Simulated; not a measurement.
# CoSbSr2O6, r2SCAN: a self-consistent calculation at fixed positions

Program: an electronic-structure code (development build), plane waves with its own PAW datasets. The cell is a known structure type with other elements put in, at an estimated volume. It was generated, and needn't be a real material.

## Input

Lengths are in Å, energies in eV and positions fractional. Keys for the starting density, mixing and convergence are left out.

```yaml
crystal:
  lattice:
    - [0.0, 3.93724224, 3.93724224]
    - [3.93724224, 0.0, 3.93724224]
    - [3.93724224, 3.93724224, 0.0]
  atoms:
    - { symbol: Co, position: [0.0, 0.0, 0.0], spin: 4.0 }
    - { symbol: Sb, position: [0.5, 0.5, 0.5] }
    - { symbol: Sr, position: [0.25, 0.25, 0.25] }
    - { symbol: Sr, position: [0.75, 0.75, 0.75] }
    - { symbol: O, position: [0.751445031, 0.248554969, 0.248554969] }
    - { symbol: O, position: [0.248554969, 0.751445031, 0.751445031] }
    - { symbol: O, position: [0.248554969, 0.751445031, 0.248554969] }
    - { symbol: O, position: [0.751445031, 0.248554969, 0.751445031] }
    - { symbol: O, position: [0.248554969, 0.248554969, 0.751445031] }
    - { symbol: O, position: [0.751445031, 0.751445031, 0.248554969] }
kpoints:
  mp_grid: { grid: [4, 4, 4], shift: [0.0, 0.0, 0.0] }
magnetization:
  spin_polarized: true
scf:
  occupations: { method: fermi_dirac }
hamiltonian:
  pseudopotentials: { kind: paw }
  xc: r2scan
basis:
  ecutwfc: 500
```

## Result

- Free energy: -22158.8372 eV per cell, -2215.8837 eV per atom (its zero depends on the PAW datasets)
- Energy extrapolated to zero smearing: -22158.8189 eV per cell
- Valence electrons: 88
- k-points at the start of the run: 36 (the crystal's symmetry wasn't imposed)
- Spin: collinear
- Total spin moment of the cell: about 3.9 μB

Electrons near each atom are the smooth valence density's integral over a sphere (radii in Å: Co 1.39, Sb 1.40, Sr 1.40, O 0.95). The spheres may overlap, only waves up to 11 Å⁻¹ are summed, and the values aren't ionic charges. The spin moments are the program's own, from other spheres that don't overlap.

| Atom | Electrons | Spin moment, μB |
|---|---|---|
| Co 1 | 17.10 | 2.96 |
| Sb 2 | 14.01 | 0.03 |
| Sr 3 | 8.02 | 0.00 |
| Sr 4 | 8.02 | 0.00 |
| O 5 | 5.79 | 0.11 |
| O 6 | 5.79 | 0.11 |
| O 7 | 5.78 | 0.13 |
| O 8 | 5.78 | 0.13 |
| O 9 | 5.78 | 0.13 |
| O 10 | 5.78 | 0.13 |

Long-wave Fourier components of the smooth valence density, as its integral over the cell times exp(-iG·r), in electrons:

| h k l | d, Å | Re | Im |
|---|---|---|---|
| 0 0 1 | 4.546 | 3.42 | 0.00 |
| 0 1 0 | 4.546 | 3.42 | 0.00 |
| 1 0 0 | 4.546 | 3.43 | 0.00 |
| 1 1 1 | 4.546 | 3.43 | 0.00 |
| 0 1 1 | 3.937 | 22.3 | 0.00 |
| 1 0 1 | 3.937 | 22.4 | 0.00 |
| 1 1 0 | 3.937 | 22.4 | 0.00 |
| 0 1 -1 | 2.784 | 19.7 | 0.00 |
| 1 0 -1 | 2.784 | 19.7 | 0.00 |
| 1 1 2 | 2.784 | 19.7 | 0.00 |
| 1 2 1 | 2.784 | 19.7 | 0.00 |
| 1 -1 0 | 2.784 | 19.7 | 0.00 |
| 2 1 1 | 2.784 | 19.8 | 0.00 |
| 0 1 2 | 2.374 | 3.54 | 0.00 |

This state isn't known to be the ground state.
